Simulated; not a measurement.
# TeCu2Na2O6, PBEsol: a self-consistent calculation at fixed positions

Program: an electronic-structure code (development build), plane waves with its own PAW datasets. The cell is a slab in vacuum. It was generated, and needn't be a real material.

## Input

Lengths are in Å, energies in eV and positions fractional. Keys for the starting density, mixing and convergence are left out.

```yaml
crystal:
  lattice:
    - [8.801451, 0.0, 0.0]
    - [-0.480925, 5.213436, 0.0]
    - [0.0, 0.0, 18.8832976]
  atoms:
    - { symbol: Te, position: [0.348604, 0.713845, 0.55293091] }
    - { symbol: Cu, position: [0.060945, 0.599868, 0.44092343] }
    - { symbol: Cu, position: [0.214147, 0.165257, 0.49286156] }
    - { symbol: Na, position: [0.56422, 0.154602, 0.44226126] }
    - { symbol: Na, position: [0.725306, 0.629249, 0.50028441] }
    - { symbol: O, position: [0.825189, 0.284106, 0.42781421] }
    - { symbol: O, position: [0.339456, 0.878451, 0.46536476] }
    - { symbol: O, position: [0.473267, 0.420523, 0.51319283] }
    - { symbol: O, position: [0.983894, 0.884295, 0.48066386] }
    - { symbol: O, position: [0.146216, 0.48527, 0.54131615] }
    - { symbol: O, position: [0.535084, 0.909306, 0.57218579] }
kpoints:
  mp_grid: { grid: [2, 4, 1], shift: [0.0, 0.5, 0.0] }
magnetization:
  spin_polarized: false
scf:
  occupations: { method: fermi_dirac }
hamiltonian:
  pseudopotentials: { kind: paw }
  xc: pbesol
basis:
  ecutwfc: 420
```

## Result

- Free energy: -26382.6671 eV per cell, -2398.4243 eV per atom (its zero depends on the PAW datasets)
- Energy extrapolated to zero smearing: -26382.4548 eV per cell
- Valence electrons: 108
- k-points at the start of the run: 4
- Spin: not polarised

Electrons near each atom are the smooth valence density's integral over a sphere (radii in Å: Te 1.40, Cu 1.40, Na 1.40, O 0.95). The spheres may overlap, only waves up to 11 Å⁻¹ are summed, and the values aren't ionic charges.

| Atom | Electrons |
|---|---|
| Te 1 | 14.64 |
| Cu 2 | 18.33 |
| Cu 3 | 18.27 |
| Na 4 | 8.37 |
| Na 5 | 8.22 |
| O 6 | 5.28 |
| O 7 | 5.68 |
| O 8 | 5.50 |
| O 9 | 5.36 |
| O 10 | 5.51 |
| O 11 | 5.56 |

Long-wave Fourier components of the smooth valence density, as its integral over the cell times exp(-iG·r), in electrons:

| h k l | d, Å | Re | Im |
|---|---|---|---|
| 0 0 1 | 18.883 | -103 | -5.57 |
| 0 0 2 | 9.442 | 87.6 | 10.4 |
| 1 0 0 | 8.764 | 0.85 | -28.1 |
| 1 0 1 | 7.950 | 2.77 | 17.7 |
| 1 0 -1 | 7.950 | -4.67 | 37.0 |
| 1 0 2 | 6.423 | -5.32 | -7.88 |
| 1 0 -2 | 6.423 | 7.66 | -42.3 |
| 0 0 3 | 6.294 | -66.3 | -13.9 |
| 0 1 0 | 5.213 | -7.59 | 8.68 |
| 1 0 3 | 5.112 | 6.31 | 0.26 |
| 1 0 -3 | 5.112 | -9.04 | 43.1 |
| 0 1 1 | 5.025 | 1.67 | -6.28 |
| 0 1 -1 | 5.025 | 12.4 | -9.30 |
| 0 0 4 | 4.721 | 43.0 | 15.6 |

This state isn't known to be the ground state.
